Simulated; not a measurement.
# Mg11S12, PBE: a self-consistent calculation at fixed positions

Program: an electronic-structure code (development build), plane waves with its own PAW datasets. The cell is a crystal's, with a point defect. It was generated, and needn't be a real material.

## Input

Lengths are in Å, energies in eV and positions fractional. Keys for the starting density, mixing and convergence are left out.

```yaml
crystal:
  lattice:
    - [0.0, 5.21384903, 5.21384903]
    - [5.21384903, 0.0, 5.21384903]
    - [7.82077354, 7.82077354, 0.0]
  atoms:
    - { symbol: Mg, position: [0.0, 0.0, 0.333333333] }
    - { symbol: Mg, position: [0.0, 0.0, 0.666666667] }
    - { symbol: Mg, position: [0.0, 0.5, 0.0] }
    - { symbol: Mg, position: [0.0, 0.5, 0.333333333] }
    - { symbol: Mg, position: [0.0, 0.5, 0.666666667] }
    - { symbol: Mg, position: [0.5, 0.0, 0.0] }
    - { symbol: Mg, position: [0.5, 0.0, 0.333333333] }
    - { symbol: Mg, position: [0.5, 0.0, 0.666666667] }
    - { symbol: Mg, position: [0.5, 0.5, 0.0] }
    - { symbol: Mg, position: [0.5, 0.5, 0.333333333] }
    - { symbol: Mg, position: [0.5, 0.5, 0.666666667] }
    - { symbol: S, position: [0.25, 0.25, 0.166666667] }
    - { symbol: S, position: [0.25, 0.25, 0.5] }
    - { symbol: S, position: [0.25, 0.25, 0.833333333], spin: 0.3333 }
    - { symbol: S, position: [0.25, 0.75, 0.166666667], spin: 0.3333 }
    - { symbol: S, position: [0.25, 0.75, 0.5] }
    - { symbol: S, position: [0.25, 0.75, 0.833333333], spin: 0.3333 }
    - { symbol: S, position: [0.75, 0.25, 0.166666667], spin: 0.3333 }
    - { symbol: S, position: [0.75, 0.25, 0.5] }
    - { symbol: S, position: [0.75, 0.25, 0.833333333], spin: 0.3333 }
    - { symbol: S, position: [0.75, 0.75, 0.166666667], spin: 0.3333 }
    - { symbol: S, position: [0.75, 0.75, 0.5] }
    - { symbol: S, position: [0.75, 0.75, 0.833333333] }
kpoints:
  mp_grid: { grid: [3, 3, 2], shift: [0.5, 0.5, 0.0] }
magnetization:
  spin_polarized: true
scf:
  occupations: { method: gaussian, width: 0.0341 }
hamiltonian:
  pseudopotentials: { kind: paw }
  xc: pbe
basis:
  ecutwfc: 420
```

## Result

- Free energy: -32015.7702 eV per cell, -1391.9900 eV per atom (its zero depends on the PAW datasets)
- Energy extrapolated to zero smearing: -32015.7660 eV per cell
- Valence electrons: 182
- k-points at the start of the run: 8
- Spin: collinear
- Total spin moment of the cell: about 1.3 μB

Electrons near each atom are the smooth valence density's integral over a sphere (radii in Å: Mg 1.40, S 1.32). The spheres may overlap, only waves up to 11 Å⁻¹ are summed, and the values aren't ionic charges. The spin moments are the program's own, from other spheres that don't overlap.

| Atom | Electrons | Spin moment, μB |
|---|---|---|
| Mg 1 | 8.97 | 0.00 |
| Mg 2 | 8.97 | 0.00 |
| Mg 3 | 8.97 | 0.00 |
| Mg 4 | 8.97 | 0.00 |
| Mg 5 | 8.97 | 0.00 |
| Mg 6 | 8.97 | 0.00 |
| Mg 7 | 8.97 | 0.00 |
| Mg 8 | 8.97 | 0.00 |
| Mg 9 | 8.97 | 0.00 |
| Mg 10 | 9.01 | 0.01 |
| Mg 11 | 9.01 | 0.01 |
| S 12 | 5.44 | 0.02 |
| S 13 | 5.45 | 0.02 |
| S 14 | 5.33 | 0.15 |
| S 15 | 5.33 | 0.12 |
| S 16 | 5.44 | 0.03 |
| S 17 | 5.33 | 0.12 |
| S 18 | 5.33 | 0.12 |
| S 19 | 5.44 | 0.03 |
| S 20 | 5.33 | 0.12 |
| S 21 | 5.33 | 0.15 |
| S 22 | 5.45 | 0.02 |
| S 23 | 5.44 | 0.02 |

Long-wave Fourier components of the smooth valence density, as its integral over the cell times exp(-iG·r), in electrons:

| h k l | d, Å | Re | Im |
|---|---|---|---|
| 0 0 1 | 9.031 | -9.36 | 0.00 |
| 1 1 1 | 6.386 | -8.90 | 0.00 |
| 0 1 0 | 6.020 | -8.82 | 0.00 |
| 1 0 0 | 6.020 | -8.82 | 0.00 |
| 0 1 1 | 6.020 | -8.76 | 0.00 |
| 1 0 1 | 6.020 | -8.76 | 0.00 |
| 1 1 0 | 5.214 | -8.43 | 0.00 |
| 1 1 2 | 5.214 | -8.54 | 0.00 |
| 0 0 2 | 4.515 | -8.22 | 0.00 |
| 0 1 -1 | 4.380 | -8.08 | 0.00 |
| 1 0 -1 | 4.380 | -8.08 | 0.00 |
| 0 1 2 | 4.380 | -8.02 | 0.00 |
| 1 0 2 | 4.380 | -8.02 | 0.00 |
| 1 -1 0 | 3.687 | -7.55 | 0.00 |

This state isn't known to be the ground state.
